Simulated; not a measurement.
# Ca3NP, ωPBEh: a self-consistent calculation at fixed positions

Program: an electronic-structure code (development build), plane waves with its own PAW datasets. The cell is strained, with displaced atoms. It was generated, and needn't be a real material.

## Input

Lengths are in Å, energies in eV and positions fractional. Keys for the starting density, mixing and convergence are left out.

```yaml
crystal:
  lattice:
    - [4.687732, -0.015357, -0.035027]
    - [-0.015357, 4.639396, -0.059886]
    - [-0.035027, -0.059886, 4.876263]
  atoms:
    - { symbol: Ca, position: [0.982273, 0.477694, 0.505597] }
    - { symbol: Ca, position: [0.515047, 0.995515, 0.51909] }
    - { symbol: Ca, position: [0.494644, 0.515117, 0.00014] }
    - { symbol: "N", position: [0.516254, 0.527369, 0.502445] }
    - { symbol: P, position: [0.975197, 0.002917, 0.006239] }
kpoints:
  mp_grid: { grid: [2, 2, 2], shift: [0, 0, 0] }
magnetization:
  spin_polarized: false
scf:
  occupations: { method: fermi_dirac }
hamiltonian:
  pseudopotentials: { kind: paw }
  xc: wpbeh
basis:
  ecutwfc: 420
```

## Result

The hybrid ran on the mesh above. Its free energy and density were then corrected to a 4×4×4 mesh, by adding the change that a PBE run showed between the two meshes.

- Free energy: -6601.2415 eV per cell, -1320.2483 eV per atom (its zero depends on the PAW datasets)
- Valence electrons: 40
- k-points at the start of the run: 8
- Spin: not polarised

Electrons near each atom are the smooth valence density's integral over a sphere (radii in Å: Ca 1.40, N 1.02, P 1.39). The spheres may overlap, only waves up to 11 Å⁻¹ are summed, and the values aren't ionic charges.

| Atom | Electrons |
|---|---|
| Ca 1 | 8.59 |
| Ca 2 | 8.63 |
| Ca 3 | 8.49 |
| N 4 | 4.89 |
| P 5 | 4.32 |

Long-wave Fourier components of the smooth valence density, as its integral over the cell times exp(-iG·r), in electrons:

| h k l | d, Å | Re | Im |
|---|---|---|---|
| 0 0 1 | 4.875 | -8.62 | 1.10 |
| 1 0 0 | 4.687 | -8.65 | 2.33 |
| 0 1 0 | 4.638 | -8.43 | 0.60 |
| 1 0 -1 | 3.404 | 0.29 | -0.84 |
| 0 1 -1 | 3.403 | 0.22 | 0.17 |
| 1 0 1 | 3.354 | 0.05 | -2.17 |
| 0 1 1 | 3.319 | 0.11 | 0.91 |
| 1 -1 0 | 3.308 | 0.07 | 2.37 |
| 1 1 0 | 3.286 | 0.12 | -2.23 |
| 1 1 -1 | 2.761 | 13.7 | 2.54 |
| 1 -1 1 | 2.747 | 13.5 | -0.92 |
| 1 -1 -1 | 2.728 | 13.6 | 0.70 |
| 1 1 1 | 2.690 | 13.3 | 0.88 |
| 0 0 2 | 2.437 | 17.5 | -1.60 |

This state isn't known to be the ground state.
